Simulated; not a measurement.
# P2Cs2H4Pt8, PBE: a self-consistent calculation at fixed positions

Program: an electronic-structure code (development build), plane waves with its own PAW datasets. The cell is a known structure type with other elements put in, then strained and with its atoms displaced. It was generated, and needn't be a real material.

## Input

Lengths are in Å, energies in eV and positions fractional. Keys for the starting density, mixing and convergence are left out.

```yaml
crystal:
  lattice:
    - [6.895001, -0.049125, 5.051838]
    - [-0.064142, 6.852055, 0.019927]
    - [-1.74032, 0.030993, 5.013037]
  atoms:
    - { symbol: P, position: [0.244529, 0.752905, 0.291707] }
    - { symbol: P, position: [0.755292, 0.251344, 0.711541] }
    - { symbol: Cs, position: [0.270487, 0.248947, 0.793149] }
    - { symbol: Cs, position: [0.737873, 0.739324, 0.202924] }
    - { symbol: H, position: [0.418448, 0.758708, 0.777011] }
    - { symbol: H, position: [0.574821, 0.246892, 0.228558] }
    - { symbol: Pt, position: [0.394801, 0.754474, 0.992075] }
    - { symbol: Pt, position: [0.598245, 0.234171, 0.00116] }
    - { symbol: Pt, position: [0.336536, 0.748597, 0.529788] }
    - { symbol: Pt, position: [0.655825, 0.258637, 0.474873] }
    - { symbol: H, position: [0.000919, 0.493128, 0.494061] }
    - { symbol: H, position: [0.002193, 2.3e-05, 0.485746] }
    - { symbol: Pt, position: [0.141301, 0.549413, 0.292628] }
    - { symbol: Pt, position: [0.87341, 0.043318, 0.69461] }
    - { symbol: Pt, position: [0.872546, 0.446145, 0.686483] }
    - { symbol: Pt, position: [0.125639, 0.948984, 0.297146] }
kpoints:
  mp_grid: { grid: [3, 3, 4], shift: [0.0, 0.0, 0.5] }
magnetization:
  spin_polarized: false
scf:
  occupations: { method: fermi_dirac }
  lower_state_search: "off"
hamiltonian:
  pseudopotentials: { kind: paw }
  xc: pbe
basis:
  ecutwfc: 420
```

## Result

- Free energy: -113039.7520 eV per cell, -7064.9845 eV per atom (its zero depends on the PAW datasets)
- Energy extrapolated to zero smearing: -113039.6979 eV per cell
- Valence electrons: 176
- k-points at the start of the run: 18
- Spin: not polarised

Electrons near each atom are the smooth valence density's integral over a sphere (radii in Å: P 1.39, Cs 1.40, H 0.66, Pt 1.40). The spheres may overlap, only waves up to 11 Å⁻¹ are summed, and the values aren't ionic charges.

| Atom | Electrons |
|---|---|
| P 1 | 16.22 |
| P 2 | 15.43 |
| Cs 3 | 6.73 |
| Cs 4 | 6.72 |
| H 5 | 1.77 |
| H 6 | 1.52 |
| Pt 7 | 18.36 |
| Pt 8 | 18.27 |
| Pt 9 | 17.99 |
| Pt 10 | 17.92 |
| H 11 | 1.38 |
| H 12 | 1.49 |
| Pt 13 | 18.26 |
| Pt 14 | 18.09 |
| Pt 15 | 18.32 |
| Pt 16 | 18.27 |

Long-wave Fourier components of the smooth valence density, as its integral over the cell times exp(-iG·r), in electrons:

| h k l | d, Å | Re | Im |
|---|---|---|---|
| 1 0 0 | 8.170 | -0.23 | -1.91 |
| 0 1 0 | 6.851 | 1.01 | 0.35 |
| 1 -1 0 | 5.291 | -52.9 | -0.55 |
| 1 1 0 | 5.209 | 53.1 | 1.80 |
| 0 0 1 | 5.072 | -18.8 | 0.14 |
| 1 0 1 | 5.021 | -54.5 | -2.36 |
| 0 1 1 | 4.107 | 26.7 | 1.86 |
| 2 0 0 | 4.085 | -20.2 | 0.54 |
| 1 1 1 | 4.061 | -1.59 | 1.34 |
| 0 1 -1 | 4.046 | -21.1 | -0.12 |
| 1 -1 1 | 4.038 | -1.95 | 0.28 |
| 1 0 -1 | 3.834 | 7.41 | -0.81 |
| 2 0 1 | 3.768 | -39.6 | 0.46 |
| 2 -1 0 | 3.533 | 33.6 | 2.69 |

This state isn't known to be the ground state.
